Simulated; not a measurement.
# Ti2S2, r2SCAN +U: a self-consistent calculation at fixed positions

Program: an electronic-structure code (development build), plane waves with its own PAW datasets. The cell is a known structure type with other elements put in, at an estimated volume. It was generated, and needn't be a real material.

## Input

Lengths are in Å, energies in eV and positions fractional. Keys for the starting density, mixing and convergence are left out.

```yaml
crystal:
  lattice:
    - [3.456334, 0.0, 0.0]
    - [0.0, 3.456334, 0.0]
    - [0.0, 0.0, 6.143513]
  atoms:
    - { symbol: Ti, position: [0.0, 0.5, 0.19], spin: 1.0 }
    - { symbol: Ti, position: [0.5, 0.0, 0.81], spin: -1.0 }
    - { symbol: S, position: [0.0, 0.5, 0.69], spin: 0.0 }
    - { symbol: S, position: [0.5, 0.0, 0.31], spin: 0.0 }
kpoints:
  mp_grid: { grid: [5, 5, 3], shift: [0.0, 0.0, 0.0] }
magnetization:
  spin_polarized: true
scf:
  occupations: { method: cold, width: 0.2659 }
hamiltonian:
  pseudopotentials: { kind: paw }
  xc: r2scan
  hubbard:
    projectors: all-electron-ortho-atomic
    sites: [{ species: Ti, l: d, u: 7.2, j: 0.88 }]
basis:
  ecutwfc: 500
```

## Result

- Free energy: -6820.0592 eV per cell, -1705.0148 eV per atom (its zero depends on the PAW datasets)
- Energy extrapolated to zero smearing: -6820.0592 eV per cell
- Valence electrons: 36
- k-points at the start of the run: 38 (the crystal's symmetry wasn't imposed)
- Spin: collinear
- Total spin moment of the cell: about 0.0 μB

Electrons near each atom are the smooth valence density's integral over a sphere (radii in Å: Ti 1.40, S 1.32). The spheres may overlap, only waves up to 11 Å⁻¹ are summed, and the values aren't ionic charges. The spin moments are the program's own, from other spheres that don't overlap.

| Atom | Electrons | Spin moment, μB |
|---|---|---|
| Ti 1 | 10.70 | 1.54 |
| Ti 2 | 10.70 | -1.54 |
| S 3 | 5.55 | 0.00 |
| S 4 | 5.55 | 0.00 |

Long-wave Fourier components of the smooth valence density, as the integral over the cell of the density times exp(-iG·r), in electrons:

| h k l | d, Å | Re | Im |
|---|---|---|---|
| 0 0 1 | 6.144 | 3.86 | 0.00 |
| 0 0 2 | 3.072 | -15.1 | 0.00 |
| 0 1 1 | 3.012 | 0.00 | 8.50 |
| 0 1 -1 | 3.012 | 0.00 | -8.48 |
| 1 0 1 | 3.012 | 0.00 | -8.47 |
| 1 0 -1 | 3.012 | 0.00 | 8.47 |
| 1 1 0 | 2.444 | -15.6 | 0.00 |
| 1 -1 0 | 2.444 | -15.6 | 0.00 |
| 0 1 2 | 2.296 | 0.00 | 9.75 |
| 0 1 -2 | 2.296 | 0.00 | -9.86 |
| 1 0 2 | 2.296 | 0.00 | -9.83 |
| 1 0 -2 | 2.296 | 0.00 | 9.83 |
| 1 1 1 | 2.271 | -3.29 | 0.00 |
| 1 1 -1 | 2.271 | -3.28 | 0.00 |

This state isn't known to be the ground state.
